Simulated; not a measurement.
# Zn3Ti, PBE: a self-consistent calculation at fixed positions

Program: an electronic-structure code (development build), plane waves with its own PAW datasets. The cell is strained, with displaced atoms. It was generated, and needn't be a real material.

## Input

Lengths are in Å, energies in eV and positions fractional. Keys for the starting density, mixing and convergence are left out.

```yaml
crystal:
  lattice:
    - [3.823915, -0.003402, 0.01905]
    - [-0.003402, 3.793128, 0.014565]
    - [0.01905, 0.014565, 3.86117]
  atoms:
    - { symbol: Zn, position: [0.049869, 0.503512, 0.460704] }
    - { symbol: Zn, position: [0.493166, 0.977832, 0.568101] }
    - { symbol: Zn, position: [0.526371, 0.54034, 0.961895] }
    - { symbol: Ti, position: [0.97929, 0.976188, 0.0417] }
kpoints:
  mp_grid: { grid: [5, 5, 5], shift: [0.0, 0.0, 0.0] }
magnetization:
  spin_polarized: false
scf:
  occupations: { method: fermi_dirac }
  lower_state_search: "off"
hamiltonian:
  pseudopotentials: { kind: paw }
  xc: pbe
basis:
  ecutwfc: 420
```

## Result

- Free energy: -12456.5238 eV per cell, -3114.1310 eV per atom (its zero depends on the PAW datasets)
- Energy extrapolated to zero smearing: -12456.4707 eV per cell
- Valence electrons: 48
- k-points at the start of the run: 63
- Spin: not polarised

Electrons near each atom are the smooth valence density's integral over a sphere (radii in Å: Zn 1.40, Ti 1.40). The spheres may overlap, only waves up to 11 Å⁻¹ are summed, and the values aren't ionic charges.

| Atom | Electrons |
|---|---|
| Zn 1 | 11.62 |
| Zn 2 | 11.68 |
| Zn 3 | 11.72 |
| Ti 4 | 11.07 |

Long-wave Fourier components of the smooth valence density, as its integral over the cell times exp(-iG·r), in electrons:

| h k l | d, Å | Re | Im |
|---|---|---|---|
| 0 0 1 | 3.861 | -0.23 | 1.62 |
| 1 0 0 | 3.824 | -1.23 | -0.63 |
| 0 1 0 | 3.793 | -0.73 | 5.22 |
| 1 0 1 | 2.730 | -1.89 | -3.96 |
| 0 1 1 | 2.716 | -1.21 | 3.45 |
| 1 0 -1 | 2.704 | -0.79 | 13.5 |
| 0 1 -1 | 2.696 | 0.06 | 0.04 |
| 1 -1 0 | 2.695 | -0.96 | 3.60 |
| 1 1 0 | 2.690 | -1.69 | -0.23 |
| 1 1 1 | 2.220 | 25.7 | -3.43 |
| 1 -1 1 | 2.212 | 24.4 | -3.02 |
| 1 -1 -1 | 2.208 | 24.4 | -1.02 |
| 1 1 -1 | 2.195 | 21.2 | -1.27 |
| 0 0 2 | 1.931 | 18.9 | -1.19 |

This state isn't known to be the ground state.
